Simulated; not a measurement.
# Cl4, r2SCAN: a self-consistent calculation at fixed positions

Program: an electronic-structure code (development build), plane waves with its own PAW datasets. The cell is a known structure type with other elements put in, then strained and with its atoms displaced. It was generated, and needn't be a real material.

## Input

Lengths are in Å, energies in eV and positions fractional. Keys for the starting density, mixing and convergence are left out.

```yaml
crystal:
  lattice:
    - [2.993064, 2.179937, 0.001341]
    - [2.920454, -2.073803, 0.006589]
    - [-0.010372, 0.010032, -7.992284]
  atoms:
    - { symbol: Cl, position: [0.118535, 0.882987, 0.898723] }
    - { symbol: Cl, position: [0.373073, 0.628006, 0.390536] }
    - { symbol: Cl, position: [0.928389, 0.099691, 0.119121] }
    - { symbol: Cl, position: [0.632978, 0.386302, 0.607669] }
kpoints:
  mp_grid: { grid: [5, 5, 3], shift: [0.5, 0.0, 0.0] }
magnetization:
  spin_polarized: false
scf:
  occupations: { method: fermi_dirac }
  lower_state_search: "off"
hamiltonian:
  pseudopotentials: { kind: paw }
  xc: r2scan
basis:
  ecutwfc: 500
```

## Result

- Free energy: -4334.3908 eV per cell, -1083.5977 eV per atom (its zero depends on the PAW datasets)
- Energy extrapolated to zero smearing: -4334.3908 eV per cell
- Valence electrons: 28
- k-points at the start of the run: 38
- Spin: not polarised

Electrons near each atom are the smooth valence density's integral over a sphere (radii in Å: Cl 1.28). The spheres may overlap, only waves up to 11 Å⁻¹ are summed, and the values aren't ionic charges.

| Atom | Electrons |
|---|---|
| Cl 1 | 6.27 |
| Cl 2 | 6.18 |
| Cl 3 | 6.27 |
| Cl 4 | 6.18 |

Long-wave Fourier components of the smooth valence density, as its integral over the cell times exp(-iG·r), in electrons:

| h k l | d, Å | Re | Im |
|---|---|---|---|
| 0 0 1 | 7.992 | -0.12 | -0.59 |
| 0 0 2 | 3.996 | 3.65 | -0.17 |
| 1 0 0 | 3.510 | 1.04 | -0.88 |
| 0 1 0 | 3.396 | 0.39 | 0.59 |
| 1 0 1 | 3.215 | 7.67 | -1.48 |
| 1 0 -1 | 3.213 | 9.33 | -0.37 |
| 0 1 -1 | 3.129 | 7.96 | 0.73 |
| 0 1 1 | 3.121 | 8.45 | -0.28 |
| 1 1 0 | 2.955 | 12.8 | -1.01 |
| 1 1 -1 | 2.774 | 0.07 | 0.15 |
| 1 1 1 | 2.769 | -0.17 | -0.37 |
| 0 0 3 | 2.664 | -0.17 | 0.55 |
| 1 0 2 | 2.638 | 7.12 | -1.02 |
| 1 0 -2 | 2.637 | -6.90 | 0.22 |

This state isn't known to be the ground state.
